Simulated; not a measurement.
# InAg2Lu, a composed functional: a self-consistent calculation at fixed positions

Program: an electronic-structure code (development build), plane waves with its own PAW datasets. The cell is a known structure type with other elements put in, then strained and with its atoms displaced. It was generated, and needn't be a real material.

## Input

Lengths are in Å, energies in eV and positions fractional. Keys for the starting density, mixing and convergence are left out.

```yaml
crystal:
  lattice:
    - [0.004801, 3.541621, 3.467324]
    - [3.62794, -0.056196, 3.528321]
    - [3.588789, 3.563466, -0.017044]
  atoms:
    - { symbol: In, position: [0.515645, 0.51163, 0.497451] }
    - { symbol: Ag, position: [0.278472, 0.291873, 0.227114] }
    - { symbol: Ag, position: [0.774277, 0.737875, 0.763534] }
    - { symbol: Lu, position: [0.960437, 0.977109, 0.979673] }
kpoints:
  mp_grid: { grid: [3, 3, 3], shift: [0, 0, 0] }
magnetization:
  spin_polarized: false
scf:
  occupations: { method: fermi_dirac }
hamiltonian:
  pseudopotentials: { kind: paw }
  xc:
    exchange: hjs_pbesol
    correlation: pbesol
    exx: { coeff: 0.3, omega: 0.155 }
basis:
  ecutwfc: 420
```

## Result

The hybrid ran on the mesh above. Its free energy and density were then corrected to a 5×4×5 mesh, by adding the change that a PBEsol run showed between the two meshes.

- Free energy: -35300.3775 eV per cell, -8825.0944 eV per atom (its zero depends on the PAW datasets)
- Valence electrons: 76
- k-points at the start of the run: 14
- Spin: not polarised

Electrons near each atom are the smooth valence density's integral over a sphere (radii in Å: In 1.40, Ag 1.40, Lu 1.40). The spheres may overlap, only waves up to 11 Å⁻¹ are summed, and the values aren't ionic charges.

| Atom | Electrons |
|---|---|
| In 1 | 11.42 |
| Ag 2 | 18.10 |
| Ag 3 | 18.13 |
| Lu 4 | 22.77 |

Long-wave Fourier components of the smooth valence density, as the integral over the cell of the density times exp(-iG·r), in electrons:

| h k l | d, Å | Re | Im |
|---|---|---|---|
| 0 1 0 | 4.175 | 5.10 | 4.06 |
| 0 0 1 | 4.115 | 13.7 | 2.48 |
| 1 1 1 | 4.088 | 9.80 | 10.9 |
| 1 0 0 | 4.080 | 9.37 | 5.89 |
| 0 1 1 | 3.606 | -1.49 | 6.40 |
| 1 0 1 | 3.580 | -1.82 | 10.1 |
| 1 1 0 | 3.506 | -1.04 | 12.8 |
| 1 -1 0 | 2.552 | 43.5 | -0.13 |
| 0 1 -1 | 2.533 | 42.5 | -2.90 |
| 1 2 1 | 2.529 | 38.4 | 1.20 |
| 1 1 2 | 2.529 | 39.9 | 4.00 |
| 1 0 -1 | 2.498 | 42.4 | -3.05 |
| 2 1 1 | 2.478 | 36.5 | 0.67 |
| 0 2 1 | 2.185 | 11.3 | 5.57 |

This state isn't known to be the ground state.
